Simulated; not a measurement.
# La2Pd2K2O6, PBE: a self-consistent calculation at fixed positions

Program: an electronic-structure code (development build), plane waves with its own PAW datasets. The cell matches entry 4307584 of the Crystallography Open Database, at 1.004 times its volume per atom.

## Input

Lengths are in Å, energies in eV and positions fractional. Keys for the starting density, mixing and convergence are left out.

```yaml
crystal:
  lattice:
    - [0.0, 3.989161, 0.0]
    - [6.720294, -1.99458, 0.0]
    - [2.00951, 0.0, -7.175984]
  atoms:
    - { symbol: La, position: [0.65026, 0.30052, 0.91728] }
    - { symbol: La, position: [0.34974, 0.69948, 0.08272] }
    - { symbol: Pd, position: [0.00608, 0.01216, 0.22541] }
    - { symbol: Pd, position: [0.99392, 0.98784, 0.77459] }
    - { symbol: K, position: [0.35744, 0.71488, 0.5652] }
    - { symbol: K, position: [0.64256, 0.28512, 0.4348] }
    - { symbol: O, position: [0.8345, 0.669, 0.8642] }
    - { symbol: O, position: [0.1655, 0.331, 0.1358] }
    - { symbol: O, position: [0.4941, 0.9882, 0.797] }
    - { symbol: O, position: [0.5059, 0.0118, 0.203] }
    - { symbol: O, position: [0.151, 0.302, 0.7138] }
    - { symbol: O, position: [0.849, 0.698, 0.2862] }
kpoints:
  mp_grid: { grid: [5, 3, 3], shift: [0.0, 0.0, 0.0] }
magnetization:
  spin_polarized: false
scf:
  occupations: { method: fermi_dirac }
  lower_state_search: "off"
hamiltonian:
  pseudopotentials: { kind: paw }
  xc: pbe
basis:
  ecutwfc: 420
```

## Result

- Free energy: -32934.8156 eV per cell, -2744.5680 eV per atom (its zero depends on the PAW datasets)
- Energy extrapolated to zero smearing: -32934.7922 eV per cell
- Valence electrons: 112
- k-points at the start of the run: 23
- Spin: not polarised

Electrons near each atom are the smooth valence density's integral over a sphere (radii in Å: La 1.40, Pd 1.40, K 1.40, O 0.95). The spheres may overlap, only waves up to 11 Å⁻¹ are summed, and the values aren't ionic charges.

| Atom | Electrons |
|---|---|
| La 1 | 8.27 |
| La 2 | 8.27 |
| Pd 3 | 17.63 |
| Pd 4 | 17.63 |
| K 5 | 7.88 |
| K 6 | 7.88 |
| O 7 | 5.63 |
| O 8 | 5.63 |
| O 9 | 5.71 |
| O 10 | 5.71 |
| O 11 | 5.62 |
| O 12 | 5.62 |

Long-wave Fourier components of the smooth valence density, as its integral over the cell times exp(-iG·r), in electrons:

| h k l | d, Å | Re | Im |
|---|---|---|---|
| 0 0 1 | 7.176 | 14.5 | 0.00 |
| 0 1 0 | 6.471 | 25.7 | 0.00 |
| 0 1 1 | 5.618 | 5.53 | 0.00 |
| 0 1 -1 | 4.267 | 3.00 | 0.00 |
| 1 0 0 | 3.812 | 13.8 | 0.00 |
| 1 -1 0 | 3.812 | 13.8 | 0.00 |
| 0 0 2 | 3.588 | -29.9 | 0.00 |
| 0 1 2 | 3.573 | -29.5 | 0.00 |
| 1 0 1 | 3.483 | 4.73 | 0.00 |
| 1 -1 -1 | 3.483 | 4.73 | 0.00 |
| 0 2 1 | 3.302 | 1.92 | 0.00 |
| 1 0 -1 | 3.261 | 3.98 | 0.00 |
| 1 -1 1 | 3.261 | 3.98 | 0.00 |
| 0 2 0 | 3.236 | 3.75 | 0.00 |

This state isn't known to be the ground state.
